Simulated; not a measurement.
# K4F4, r2SCAN: a self-consistent calculation at fixed positions

Program: an electronic-structure code (development build), plane waves with its own PAW datasets. The cell is a known structure type with other elements put in, then strained and with its atoms displaced. It was generated, and needn't be a real material.

## Input

Lengths are in Å, energies in eV and positions fractional. Keys for the starting density, mixing and convergence are left out.

```yaml
crystal:
  lattice:
    - [9.080376, -0.048427, 0.205269]
    - [-0.026806, 4.894098, -0.030722]
    - [0.137366, -0.037142, 5.870917]
  atoms:
    - { symbol: K, position: [0.333573, 0.392845, 0.151259] }
    - { symbol: K, position: [0.872606, 0.078802, 0.108939] }
    - { symbol: K, position: [0.684684, 0.570912, 0.616511] }
    - { symbol: K, position: [0.178113, 0.941552, 0.617206] }
    - { symbol: F, position: [0.140831, 0.887561, 0.140825] }
    - { symbol: F, position: [0.660155, 0.579269, 0.119158] }
    - { symbol: F, position: [0.846209, 0.089208, 0.561077] }
    - { symbol: F, position: [0.336941, 0.417921, 0.572073] }
kpoints:
  mp_grid: { grid: [2, 4, 3], shift: [0.5, 0.0, 0.0] }
magnetization:
  spin_polarized: false
scf:
  occupations: { method: fermi_dirac }
  lower_state_search: "off"
hamiltonian:
  pseudopotentials: { kind: paw }
  xc: r2scan
basis:
  ecutwfc: 500
```

## Result

- Free energy: -9418.5014 eV per cell, -1177.3127 eV per atom (its zero depends on the PAW datasets)
- Energy extrapolated to zero smearing: -9418.5014 eV per cell
- Valence electrons: 64
- k-points at the start of the run: 12
- Spin: not polarised

Electrons near each atom are the smooth valence density's integral over a sphere (radii in Å: K 1.40, F 0.96). The spheres may overlap, only waves up to 11 Å⁻¹ are summed, and the values aren't ionic charges.

| Atom | Electrons |
|---|---|
| K 1 | 7.81 |
| K 2 | 7.80 |
| K 3 | 7.78 |
| K 4 | 7.79 |
| F 5 | 6.68 |
| F 6 | 6.66 |
| F 7 | 6.68 |
| F 8 | 6.69 |

Long-wave Fourier components of the smooth valence density, as its integral over the cell times exp(-iG·r), in electrons:

| h k l | d, Å | Re | Im |
|---|---|---|---|
| 1 0 0 | 9.073 | 2.92 | -0.71 |
| 0 0 1 | 5.866 | -4.13 | -5.28 |
| 1 0 1 | 5.032 | -0.32 | 0.19 |
| 0 1 0 | 4.894 | -0.08 | -1.43 |
| 1 0 -1 | 4.826 | 2.61 | 2.15 |
| 2 0 0 | 4.536 | -21.7 | 1.88 |
| 1 -1 0 | 4.326 | 24.9 | -2.10 |
| 1 1 0 | 4.288 | 22.8 | -1.10 |
| 0 1 -1 | 3.780 | 0.46 | 2.44 |
| 0 1 1 | 3.735 | -0.01 | 3.01 |
| 2 0 1 | 3.671 | 6.52 | -6.06 |
| 1 -1 1 | 3.537 | 0.80 | -4.99 |
| 2 0 -1 | 3.511 | 4.92 | -2.21 |
| 1 1 1 | 3.480 | 3.16 | -3.83 |

This state isn't known to be the ground state.
